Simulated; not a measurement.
# Ta3Ge6, a composed functional: a self-consistent calculation at fixed positions

Program: an electronic-structure code (development build), plane waves with its own PAW datasets. The cell is strained, with displaced atoms. It was generated, and needn't be a real material.

## Input

Lengths are in Å, energies in eV and positions fractional. Keys for the starting density, mixing and convergence are left out.

```yaml
crystal:
  lattice:
    - [2.558523, 4.46475, -0.096117]
    - [-2.490736, 4.425613, 0.015034]
    - [-0.171502, -0.072231, 7.692206]
  atoms:
    - { symbol: Ta, position: [0.482282, 0.498515, 0.521404] }
    - { symbol: Ta, position: [0.564987, 0.957249, 0.822602] }
    - { symbol: Ta, position: [0.02349, 0.515732, 0.159918] }
    - { symbol: Ge, position: [0.1149, 0.213245, 0.492762] }
    - { symbol: Ge, position: [0.837737, 0.365675, 0.82544] }
    - { symbol: Ge, position: [0.651862, 0.181519, 0.155904] }
    - { symbol: Ge, position: [0.825775, 0.857137, 0.483755] }
    - { symbol: Ge, position: [0.198744, 0.634081, 0.82512] }
    - { symbol: Ge, position: [0.306387, 0.87003, 0.160166] }
kpoints:
  mp_grid: { grid: [4, 4, 3], shift: [0.5, 0.5, 0.5] }
magnetization:
  spin_polarized: false
scf:
  occupations: { method: fermi_dirac }
  lower_state_search: "off"
hamiltonian:
  pseudopotentials: { kind: paw }
  xc: { exchange: { slater: 0.17, rpbe: 0.83 }, correlation: lda }
basis:
  ecutwfc: 420
```

## Result

- Free energy: -55804.9372 eV per cell, -6200.5486 eV per atom (its zero depends on the PAW datasets)
- Energy extrapolated to zero smearing: -55804.8566 eV per cell
- Valence electrons: 123
- k-points at the start of the run: 24
- Spin: not polarised

Electrons near each atom are the smooth valence density's integral over a sphere (radii in Å: Ta 1.40, Ge 1.40). The spheres may overlap, only waves up to 11 Å⁻¹ are summed, and the values aren't ionic charges.

| Atom | Electrons |
|---|---|
| Ta 1 | 11.00 |
| Ta 2 | 11.02 |
| Ta 3 | 10.97 |
| Ge 4 | 12.88 |
| Ge 5 | 13.00 |
| Ge 6 | 12.87 |
| Ge 7 | 12.92 |
| Ge 8 | 12.97 |
| Ge 9 | 12.84 |

Long-wave Fourier components of the smooth valence density, as its integral over the cell times exp(-iG·r), in electrons:

| h k l | d, Å | Re | Im |
|---|---|---|---|
| 0 0 1 | 7.686 | -0.04 | 1.64 |
| 1 1 0 | 4.444 | 0.91 | 3.68 |
| 1 0 0 | 4.416 | 4.49 | 1.40 |
| 0 1 0 | 4.360 | -2.23 | -1.01 |
| 1 0 -1 | 3.910 | -1.59 | -2.38 |
| 1 1 -1 | 3.878 | 1.34 | -0.34 |
| 0 0 2 | 3.843 | -0.64 | -2.30 |
| 0 1 1 | 3.841 | -4.47 | -8.42 |
| 1 1 1 | 3.818 | 4.60 | 0.13 |
| 1 0 1 | 3.752 | -8.82 | -0.76 |
| 0 1 -1 | 3.746 | 0.34 | 13.1 |
| 1 0 -2 | 2.970 | 9.53 | -5.93 |
| 1 1 -2 | 2.933 | -4.38 | 5.21 |
| 0 1 2 | 2.926 | 0.79 | -9.25 |

This state isn't known to be the ground state.
